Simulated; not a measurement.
# BiTlF3, r2SCAN: a self-consistent calculation at fixed positions

Program: an electronic-structure code (development build), plane waves with its own PAW datasets. The cell is a known structure type with other elements put in, at an estimated volume. It was generated, and needn't be a real material.

## Input

Lengths are in Å, energies in eV and positions fractional. Keys for the starting density, mixing and convergence are left out.

```yaml
crystal:
  lattice:
    - [4.329204, 0.0, 0.0]
    - [0.0, 4.329204, 0.0]
    - [0.0, 0.0, 4.329204]
  atoms:
    - { symbol: Bi, position: [0.0, 0.0, 0.0] }
    - { symbol: Tl, position: [0.5, 0.5, 0.5] }
    - { symbol: F, position: [0.0, 0.5, 0.5] }
    - { symbol: F, position: [0.5, 0.0, 0.5] }
    - { symbol: F, position: [0.5, 0.5, 0.0] }
kpoints:
  mp_grid: { grid: [4, 4, 4], shift: [0.0, 0.0, 0.0] }
magnetization:
  spin_polarized: false
scf:
  occupations: { method: fermi_dirac }
  lower_state_search: "off"
hamiltonian:
  pseudopotentials: { kind: paw }
  xc: r2scan
basis:
  ecutwfc: 500
```

## Result

- Free energy: -26295.6911 eV per cell, -5259.1382 eV per atom (its zero depends on the PAW datasets)
- Energy extrapolated to zero smearing: -26295.6441 eV per cell
- Valence electrons: 49
- k-points at the start of the run: 10
- Spin: not polarised

Electrons near each atom are the smooth valence density's integral over a sphere (radii in Å: Bi 1.40, Tl 1.40, F 0.96). The spheres may overlap, only waves up to 11 Å⁻¹ are summed, and the values aren't ionic charges.

| Atom | Electrons |
|---|---|
| Bi 1 | 12.59 |
| Tl 2 | 11.40 |
| F 3 | 6.74 |
| F 4 | 6.74 |
| F 5 | 6.74 |

Long-wave Fourier components of the smooth valence density, as its integral over the cell times exp(-iG·r), in electrons:

| h k l | d, Å | Re | Im |
|---|---|---|---|
| 0 0 1 | 4.329 | -4.87 | 0.00 |
| 0 1 0 | 4.329 | -4.87 | 0.00 |
| 1 0 0 | 4.329 | -4.87 | 0.00 |
| 0 1 1 | 3.061 | 9.48 | 0.00 |
| 0 1 -1 | 3.061 | 9.48 | 0.00 |
| 1 0 1 | 3.061 | 9.48 | 0.00 |
| 1 0 -1 | 3.061 | 9.48 | 0.00 |
| 1 1 0 | 3.061 | 9.48 | 0.00 |
| 1 -1 0 | 3.061 | 9.48 | 0.00 |
| 1 1 1 | 2.499 | 15.4 | 0.00 |
| 1 1 -1 | 2.499 | 15.4 | 0.00 |
| 1 -1 1 | 2.499 | 15.4 | 0.00 |
| 1 -1 -1 | 2.499 | 15.4 | 0.00 |
| 0 0 2 | 2.165 | 22.7 | 0.00 |

This state isn't known to be the ground state.
